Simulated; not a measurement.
# Os2Si2La, r2SCAN +U: a self-consistent calculation at fixed positions

Program: an electronic-structure code (development build), plane waves with its own PAW datasets. The cell is strained, with displaced atoms. It was generated, and needn't be a real material.

## Input

Lengths are in Å, energies in eV and positions fractional. Keys for the starting density, mixing and convergence are left out.

```yaml
crystal:
  lattice:
    - [-0.088479, 4.190425, 0.040639]
    - [4.2914, -0.088479, -0.040524]
    - [2.150003, 2.002293, -5.012971]
  atoms:
    - { symbol: Os, position: [0.817266, 0.33135, 0.433851] }
    - { symbol: Os, position: [0.315172, 0.716543, 0.496672] }
    - { symbol: Si, position: [0.44795, 0.403925, 0.294166] }
    - { symbol: Si, position: [0.600977, 0.716771, 0.71374] }
    - { symbol: La, position: [0.933174, 0.008139, 0.015858] }
kpoints:
  mp_grid: { grid: [5, 5, 4], shift: [0.0, 0.0, 0.5] }
magnetization:
  spin_polarized: true
  magnetic_field: -121.53
scf:
  occupations: { method: methfessel_paxton, width: 0.0659 }
hamiltonian:
  pseudopotentials: { kind: paw }
  xc: r2scan
  hubbard:
    projectors: all-electron-ortho-atomic
    sites: [{ species: Os, l: d, u_eff: 1.43 }]
basis:
  ecutwfc: 500
```

## Result

- Free energy: -30333.4097 eV per cell, -6066.6819 eV per atom (its zero depends on the PAW datasets)
- Energy extrapolated to zero smearing: -30333.4095 eV per cell
- Valence electrons: 51
- k-points at the start of the run: 50
- Spin: collinear
- Total spin moment of the cell: about -0.1 μB

Electrons near each atom are the smooth valence density's integral over a sphere (radii in Å: Os 1.40, Si 1.40, La 1.40). The spheres may overlap, only waves up to 11 Å⁻¹ are summed, and the values aren't ionic charges. The spin moments are the program's own, from other spheres that don't overlap.

| Atom | Electrons | Spin moment, μB |
|---|---|---|
| Os 1 | 15.47 | -0.01 |
| Os 2 | 15.60 | -0.01 |
| Si 3 | 5.28 | 0.00 |
| Si 4 | 4.26 | 0.00 |
| La 5 | 8.32 | -0.01 |

Long-wave Fourier components of the smooth valence density, as its integral over the cell times exp(-iG·r), in electrons:

| h k l | d, Å | Re | Im |
|---|---|---|---|
| 0 0 1 | 5.012 | -18.9 | -6.29 |
| 0 1 1 | 3.969 | 7.20 | 0.43 |
| 0 1 0 | 3.916 | -4.25 | 1.74 |
| 1 0 0 | 3.890 | 2.06 | 2.88 |
| 1 0 1 | 3.838 | 8.99 | 1.15 |
| 1 -1 0 | 3.060 | -11.3 | 7.09 |
| 1 1 1 | 2.936 | -11.4 | 5.98 |
| 0 1 2 | 2.659 | 4.74 | -1.14 |
| 1 -1 -1 | 2.643 | 16.8 | -5.56 |
| 1 0 -1 | 2.636 | 1.11 | 3.27 |
| 0 1 -1 | 2.612 | 12.0 | -3.29 |
| 1 0 2 | 2.588 | -1.79 | 0.25 |
| 1 -1 1 | 2.581 | 14.9 | 0.24 |
| 1 1 0 | 2.534 | 14.6 | -6.61 |

This state isn't known to be the ground state.
